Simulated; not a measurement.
# BeTe, a composed functional: a self-consistent calculation at fixed positions

Program: an electronic-structure code (development build), plane waves with its own PAW datasets. The cell is strained, with displaced atoms. It was generated, and needn't be a real material.

## Input

Lengths are in Å, energies in eV and positions fractional. Keys for the starting density, mixing and convergence are left out.

```yaml
crystal:
  lattice:
    - [0.03739, 2.862779, 2.857643]
    - [2.876078, 0.040869, 2.854164]
    - [2.91278, 2.896002, 0.004167]
  atoms:
    - { symbol: Be, position: [0.989721, 0.008502, 0.998246] }
    - { symbol: Te, position: [0.258626, 0.268558, 0.216181] }
kpoints:
  mp_grid: { grid: [3, 3, 3], shift: [0, 0, 0] }
magnetization:
  spin_polarized: false
scf:
  occupations: { method: fermi_dirac }
hamiltonian:
  pseudopotentials: { kind: paw }
  xc:
    exchange: hjs_pbesol
    correlation: pbesol
    exx: { coeff: 0.224, omega: 0.185 }
basis:
  ecutwfc: 420
```

## Result

The hybrid ran on the mesh above. Its free energy and density were then corrected to a 6×6×5 mesh, by adding the change that a PBEsol run showed between the two meshes.

- Free energy: -7016.3843 eV per cell, -3508.1922 eV per atom (its zero depends on the PAW datasets)
- Valence electrons: 18
- k-points at the start of the run: 14
- Spin: not polarised

Electrons near each atom are the smooth valence density's integral over a sphere (radii in Å: Be 1.31, Te 1.40). The spheres may overlap, only waves up to 11 Å⁻¹ are summed, and the values aren't ionic charges.

| Atom | Electrons |
|---|---|
| Be 1 | 1.80 |
| Te 2 | 14.27 |

Long-wave Fourier components of the smooth valence density, as its integral over the cell times exp(-iG·r), in electrons:

| h k l | d, Å | Re | Im |
|---|---|---|---|
| 1 1 1 | 3.337 | 0.25 | 10.3 |
| 0 0 1 | 3.331 | 2.84 | -10.0 |
| 1 0 0 | 3.280 | 0.10 | -10.1 |
| 0 1 0 | 3.274 | -0.53 | -10.1 |
| 0 1 1 | 2.875 | -8.58 | -0.89 |
| 1 0 1 | 2.858 | -8.47 | -1.39 |
| 1 1 0 | 2.854 | -8.43 | 1.55 |
| 1 1 2 | 2.054 | 6.04 | 1.55 |
| 1 2 1 | 2.026 | 6.07 | -0.44 |
| 1 0 -1 | 2.025 | 5.89 | -1.57 |
| 2 1 1 | 2.022 | 6.06 | -0.06 |
| 0 1 -1 | 2.017 | 5.75 | -1.93 |
| 1 -1 0 | 2.001 | 5.95 | 0.37 |
| 1 2 2 | 1.744 | 0.58 | -4.82 |

This state isn't known to be the ground state.
